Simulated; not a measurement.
# YH2NbRu, r2SCAN: a self-consistent calculation at fixed positions

Program: an electronic-structure code (development build), plane waves with its own PAW datasets. The cell is a stack of two films. It was generated, and needn't be a real material.

## Input

Lengths are in Å, energies in eV and positions fractional. Keys for the starting density, mixing and convergence are left out.

```yaml
crystal:
  lattice:
    - [3.320624, -0.027937, 0.036382]
    - [-0.940119, 3.086629, -0.003217]
    - [0.077191, 0.015576, 7.101515]
  atoms:
    - { symbol: "Y", position: [0.835517, 0.603272, 0.228906] }
    - { symbol: H, position: [0.209485, 0.277608, 0.355144] }
    - { symbol: H, position: [0.551459, 0.01432, 0.112762] }
    - { symbol: Nb, position: [0.910102, 0.644619, 0.821497], spin: 1.0 }
    - { symbol: Ru, position: [0.412282, 0.175255, 0.622016], spin: 2.0 }
kpoints:
  mp_grid: { grid: [6, 6, 3], shift: [0.5, 0.5, 0.5] }
magnetization:
  spin_polarized: true
scf:
  occupations: { method: fermi_dirac }
hamiltonian:
  pseudopotentials: { kind: paw }
  xc: r2scan
basis:
  ecutwfc: 500
```

## Result

- Free energy: -14345.1728 eV per cell, -2869.0346 eV per atom (its zero depends on the PAW datasets)
- Energy extrapolated to zero smearing: -14345.1237 eV per cell
- Valence electrons: 42
- k-points at the start of the run: 54
- Spin: collinear
- Total spin moment of the cell: about 0.5 μB

Electrons near each atom are the smooth valence density's integral over a sphere (radii in Å: Y 1.40, H 0.66, Nb 1.40, Ru 1.40). The spheres may overlap, only waves up to 11 Å⁻¹ are summed, and the values aren't ionic charges. The spin moments are the program's own, from other spheres that don't overlap.

| Atom | Electrons | Spin moment, μB |
|---|---|---|
| Y 1 | 9.09 | 0.04 |
| H 2 | 0.70 | 0.00 |
| H 3 | 0.70 | 0.01 |
| Nb 4 | 11.46 | 0.19 |
| Ru 5 | 15.25 | 0.00 |

Long-wave Fourier components of the smooth valence density, as its integral over the cell times exp(-iG·r), in electrons:

| h k l | d, Å | Re | Im |
|---|---|---|---|
| 0 0 1 | 7.100 | -4.14 | 9.72 |
| 0 0 2 | 3.550 | -10.9 | -6.60 |
| 1 0 0 | 3.168 | -0.31 | 2.81 |
| 0 1 0 | 3.079 | -3.47 | -0.96 |
| 1 0 1 | 2.917 | 12.1 | 3.30 |
| 1 0 -1 | 2.869 | 3.54 | 8.92 |
| 0 1 1 | 2.829 | -0.98 | 11.5 |
| 0 1 -1 | 2.820 | -8.04 | 5.80 |
| 1 -1 0 | 2.638 | 0.58 | -18.2 |
| 1 -1 1 | 2.484 | 5.19 | 2.25 |
| 1 -1 -1 | 2.461 | -7.95 | 3.23 |
| 1 0 2 | 2.390 | -9.18 | 4.98 |
| 0 0 3 | 2.367 | -1.02 | 7.06 |
| 1 0 -2 | 2.338 | -0.50 | -14.3 |

This state isn't known to be the ground state.
